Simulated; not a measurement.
# Cd2Hg2O4, PBEsol: a self-consistent calculation at fixed positions

Program: an electronic-structure code (development build), plane waves with its own PAW datasets. The cell is a known structure type with other elements put in, at an estimated volume, with no exact symmetry. It was generated, and needn't be a real material.

## Input

Lengths are in Å, energies in eV and positions fractional. Keys for the starting density, mixing and convergence are left out.

```yaml
crystal:
  lattice:
    - [2.92952955, 5.11859166, 0.01655791]
    - [2.95457323, -1.72054497, 0.01158911]
    - [0.10300736, -0.00469607, -6.00141126]
  atoms:
    - { symbol: Cd, position: [0.026879, 0.01955, 0.977162] }
    - { symbol: Cd, position: [0.489731, 0.521938, 0.026229] }
    - { symbol: Hg, position: [0.216301, 0.780045, 0.493721] }
    - { symbol: Hg, position: [0.714447, 0.217766, 0.535154] }
    - { symbol: O, position: [0.203016, 0.412483, 0.2133] }
    - { symbol: O, position: [0.657196, 0.035875, 0.219558] }
    - { symbol: O, position: [0.39907, 0.036391, 0.831408] }
    - { symbol: O, position: [0.818272, 0.570724, 0.845399] }
kpoints:
  mp_grid: { grid: [3, 5, 3], shift: [0.5, 0.5, 0.5] }
magnetization:
  spin_polarized: false
scf:
  occupations: { method: fermi_dirac }
  lower_state_search: "off"
hamiltonian:
  pseudopotentials: { kind: paw }
  xc: pbesol
basis:
  ecutwfc: 420
```

## Result

- Free energy: -45941.1098 eV per cell, -5742.6387 eV per atom (its zero depends on the PAW datasets)
- Energy extrapolated to zero smearing: -45941.0838 eV per cell
- Valence electrons: 104
- k-points at the start of the run: 23
- Spin: not polarised

Electrons near each atom are the smooth valence density's integral over a sphere (radii in Å: Cd 1.40, Hg 1.40, O 0.95). The spheres may overlap, only waves up to 11 Å⁻¹ are summed, and the values aren't ionic charges.

| Atom | Electrons |
|---|---|
| Cd 1 | 18.72 |
| Cd 2 | 19.07 |
| Hg 3 | 18.46 |
| Hg 4 | 18.55 |
| O 5 | 5.57 |
| O 6 | 5.53 |
| O 7 | 5.52 |
| O 8 | 5.52 |

Long-wave Fourier components of the smooth valence density, as its integral over the cell times exp(-iG·r), in electrons:

| h k l | d, Å | Re | Im |
|---|---|---|---|
| 0 0 1 | 6.002 | 8.96 | 1.30 |
| 1 0 0 | 5.897 | -4.08 | -3.02 |
| 1 0 1 | 4.217 | -6.54 | 1.05 |
| 1 0 -1 | 4.196 | 4.33 | -5.89 |
| 0 1 0 | 3.419 | 6.25 | -2.33 |
| 0 0 2 | 3.001 | 37.2 | -0.63 |
| 0 1 1 | 2.986 | -5.21 | 4.18 |
| 1 -1 0 | 2.967 | -2.15 | -3.45 |
| 0 1 -1 | 2.955 | -4.58 | -4.68 |
| 2 0 0 | 2.949 | -3.46 | -11.9 |
| 1 1 0 | 2.948 | 37.1 | 2.98 |
| 1 0 2 | 2.680 | 6.33 | 4.24 |
| 1 0 -2 | 2.669 | -1.77 | -11.3 |
| 1 -1 -1 | 2.668 | 30.8 | 6.76 |

This state isn't known to be the ground state.
